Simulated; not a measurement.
# Mn2K2P2, LDA: a self-consistent calculation at fixed positions

Program: an electronic-structure code (development build), plane waves with its own PAW datasets. The cell is disordered. It was generated, and needn't be a real material.

## Input

Lengths are in Å, energies in eV and positions fractional. Keys for the starting density, mixing and convergence are left out.

```yaml
crystal:
  lattice:
    - [5.694599, 0.661701, -0.296248]
    - [-0.252372, 4.621432, 0.298387]
    - [0.473344, -0.006623, 5.314579]
  atoms:
    - { symbol: Mn, position: [0.927605, 0.264886, 0.406052] }
    - { symbol: Mn, position: [0.775503, 0.736777, 0.124201] }
    - { symbol: K, position: [0.401217, 0.242886, 0.111164] }
    - { symbol: K, position: [0.286997, 0.710591, 0.591937] }
    - { symbol: P, position: [0.783244, 0.747294, 0.652648] }
    - { symbol: P, position: [0.982545, 0.115886, 0.86101] }
kpoints:
  mp_grid: { grid: [3, 4, 4], shift: [0.0, 0.0, 0.0] }
magnetization:
  spin_polarized: false
scf:
  occupations: { method: cold, width: 0.0206 }
  lower_state_search: "off"
hamiltonian:
  pseudopotentials: { kind: paw }
  xc: lda
basis:
  ecutwfc: 420
```

## Result

- Free energy: -12121.4084 eV per cell, -2020.2347 eV per atom (its zero depends on the PAW datasets)
- Energy extrapolated to zero smearing: -12121.4082 eV per cell
- Valence electrons: 58
- k-points at the start of the run: 26
- Spin: not polarised

Electrons near each atom are the smooth valence density's integral over a sphere (radii in Å: Mn 1.40, K 1.40, P 1.39). The spheres may overlap, only waves up to 11 Å⁻¹ are summed, and the values aren't ionic charges.

| Atom | Electrons |
|---|---|
| Mn 1 | 14.15 |
| Mn 2 | 14.17 |
| K 3 | 7.92 |
| K 4 | 7.95 |
| P 5 | 4.33 |
| P 6 | 4.35 |

Long-wave Fourier components of the smooth valence density, as its integral over the cell times exp(-iG·r), in electrons:

| h k l | d, Å | Re | Im |
|---|---|---|---|
| 1 0 0 | 5.728 | 11.1 | 11.9 |
| 0 0 1 | 5.324 | -1.84 | -11.5 |
| 0 1 0 | 4.623 | -1.21 | 0.92 |
| 1 0 1 | 3.966 | 1.04 | 2.63 |
| 1 0 -1 | 3.836 | -18.4 | 7.25 |
| 1 1 0 | 3.699 | -5.64 | -6.27 |
| 0 1 1 | 3.592 | -3.06 | 7.74 |
| 1 -1 0 | 3.503 | 6.89 | 5.96 |
| 0 1 -1 | 3.398 | 8.26 | 4.50 |
| 1 1 1 | 3.137 | -17.2 | 21.0 |
| 1 -1 -1 | 2.957 | 18.6 | -7.28 |
| 1 1 -1 | 2.948 | -13.2 | 1.16 |
| 1 -1 1 | 2.897 | 15.5 | -18.9 |
| 2 0 0 | 2.864 | -5.98 | 18.6 |

This state isn't known to be the ground state.
